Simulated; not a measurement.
# Gd2N4H8, r2SCAN: a self-consistent calculation at fixed positions

Program: an electronic-structure code (development build), plane waves with its own PAW datasets. The cell is a known structure type with other elements put in, at an estimated volume. It was generated, and needn't be a real material.

## Input

Lengths are in Å, energies in eV and positions fractional. Keys for the starting density, mixing and convergence are left out.

```yaml
crystal:
  lattice:
    - [0.0, 5.383458, 0.0]
    - [5.383458, 0.0, 0.0]
    - [2.691729, 2.691729, -5.394306]
  atoms:
    - { symbol: Gd, position: [0.0, 0.0, 0.0] }
    - { symbol: Gd, position: [0.75, 0.25, 0.5] }
    - { symbol: "N", position: [0.2481, 0.2481, 0.5038] }
    - { symbol: "N", position: [0.9981, 0.4981, 0.0038] }
    - { symbol: "N", position: [0.5019, 0.0019, 0.9962] }
    - { symbol: "N", position: [0.7519, 0.7519, 0.4962] }
    - { symbol: H, position: [0.3079, 0.46489, 0.3842] }
    - { symbol: H, position: [0.21489, 0.5579, 0.8842] }
    - { symbol: H, position: [0.3079, 0.15091, 0.3842] }
    - { symbol: H, position: [0.90091, 0.5579, 0.8842] }
    - { symbol: H, position: [0.4421, 0.09909, 0.1158] }
    - { symbol: H, position: [0.53511, 0.6921, 0.6158] }
    - { symbol: H, position: [0.4421, 0.78511, 0.1158] }
    - { symbol: H, position: [0.84909, 0.6921, 0.6158] }
kpoints:
  mp_grid: { grid: [4, 4, 4], shift: [0.0, 0.0, 0.5] }
magnetization:
  spin_polarized: false
scf:
  occupations: { method: fermi_dirac }
  lower_state_search: standard
hamiltonian:
  pseudopotentials: { kind: paw }
  xc: r2scan
basis:
  ecutwfc: 500
```

## Result

- Free energy: -20351.6059 eV per cell, -1453.6861 eV per atom (its zero depends on the PAW datasets)
- Energy extrapolated to zero smearing: -20351.5215 eV per cell
- Valence electrons: 64
- k-points at the start of the run: 32 (the crystal's symmetry wasn't imposed)
- Spin: not polarised

Electrons near each atom are the smooth valence density's integral over a sphere (radii in Å: Gd 1.40, N 1.02, H 0.66). The spheres may overlap, only waves up to 11 Å⁻¹ are summed, and the values aren't ionic charges.

| Atom | Electrons |
|---|---|
| Gd 1 | 15.80 |
| Gd 2 | 15.80 |
| N 3 | 5.16 |
| N 4 | 5.16 |
| N 5 | 5.16 |
| N 6 | 5.16 |
| H 7 | 0.89 |
| H 8 | 0.89 |
| H 9 | 0.89 |
| H 10 | 0.89 |
| H 11 | 0.89 |
| H 12 | 0.89 |
| H 13 | 0.89 |
| H 14 | 0.89 |

Long-wave Fourier components of the smooth valence density, as its integral over the cell times exp(-iG·r), in electrons:

| h k l | d, Å | Re | Im |
|---|---|---|---|
| 0 1 0 | 4.817 | 12.8 | -12.8 |
| 0 1 1 | 4.817 | 12.8 | 12.8 |
| 1 0 0 | 4.817 | 12.8 | 12.8 |
| 1 0 1 | 4.817 | 12.8 | -12.8 |
| 1 1 0 | 3.110 | 5.41 | 0.00 |
| 1 1 2 | 3.110 | 5.41 | 0.00 |
| 1 -1 1 | 3.110 | 5.41 | 0.00 |
| 1 -1 -1 | 3.110 | 5.41 | 0.00 |
| 0 1 2 | 2.990 | 11.7 | -11.7 |
| 0 1 -1 | 2.990 | 11.7 | 11.7 |
| 1 0 2 | 2.990 | 11.7 | 11.7 |
| 1 0 -1 | 2.990 | 11.7 | -11.7 |
| 0 0 2 | 2.697 | 32.8 | 0.00 |
| 0 2 1 | 2.692 | 33.5 | 0.00 |

This state isn't known to be the ground state.
